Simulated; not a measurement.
# PrAs, PBE: a self-consistent calculation at fixed positions

Program: an electronic-structure code (development build), plane waves with its own PAW datasets. The cell is a known structure type with other elements put in, at an estimated volume. It was generated, and needn't be a real material.

## Input

Lengths are in Å, energies in eV and positions fractional. Keys for the starting density, mixing and convergence are left out.

```yaml
crystal:
  lattice:
    - [0.0, 3.061236, 3.061236]
    - [3.061236, 0.0, 3.061236]
    - [3.061236, 3.061236, 0.0]
  atoms:
    - { symbol: Pr, position: [0.5, 0.5, 0.5] }
    - { symbol: As, position: [0.0, 0.0, 0.0] }
kpoints:
  mp_grid: { grid: [5, 5, 5], shift: [0.0, 0.0, 0.0] }
magnetization:
  spin_polarized: false
scf:
  occupations: { method: fermi_dirac }
  lower_state_search: "off"
hamiltonian:
  pseudopotentials: { kind: paw }
  xc: pbe
basis:
  ecutwfc: 420
```

## Result

- Free energy: -11793.0481 eV per cell, -5896.5241 eV per atom (its zero depends on the PAW datasets)
- Energy extrapolated to zero smearing: -11792.8067 eV per cell
- Valence electrons: 28
- k-points at the start of the run: 10
- Spin: not polarised

Electrons near each atom are the smooth valence density's integral over a sphere (radii in Å: Pr 1.40, As 1.40). The spheres may overlap, only waves up to 11 Å⁻¹ are summed, and the values aren't ionic charges.

| Atom | Electrons |
|---|---|
| Pr 1 | 10.34 |
| As 2 | 14.10 |

Long-wave Fourier components of the smooth valence density, as its integral over the cell times exp(-iG·r), in electrons:

| h k l | d, Å | Re | Im |
|---|---|---|---|
| 0 0 1 | 3.535 | 4.34 | 0.00 |
| 0 1 0 | 3.535 | 4.34 | 0.00 |
| 1 0 0 | 3.535 | 4.34 | 0.00 |
| 1 1 1 | 3.535 | 4.34 | 0.00 |
| 0 1 1 | 3.061 | 15.9 | 0.00 |
| 1 0 1 | 3.061 | 15.9 | 0.00 |
| 1 1 0 | 3.061 | 15.9 | 0.00 |
| 1 2 1 | 2.165 | 10.7 | 0.00 |
| 2 1 1 | 2.165 | 10.7 | 0.00 |
| 0 1 -1 | 2.165 | 10.7 | 0.00 |
| 1 0 -1 | 2.165 | 10.7 | 0.00 |
| 1 1 2 | 2.165 | 10.7 | 0.00 |
| 1 -1 0 | 2.165 | 10.7 | 0.00 |
| 0 1 2 | 1.846 | 4.61 | 0.00 |

This state isn't known to be the ground state.
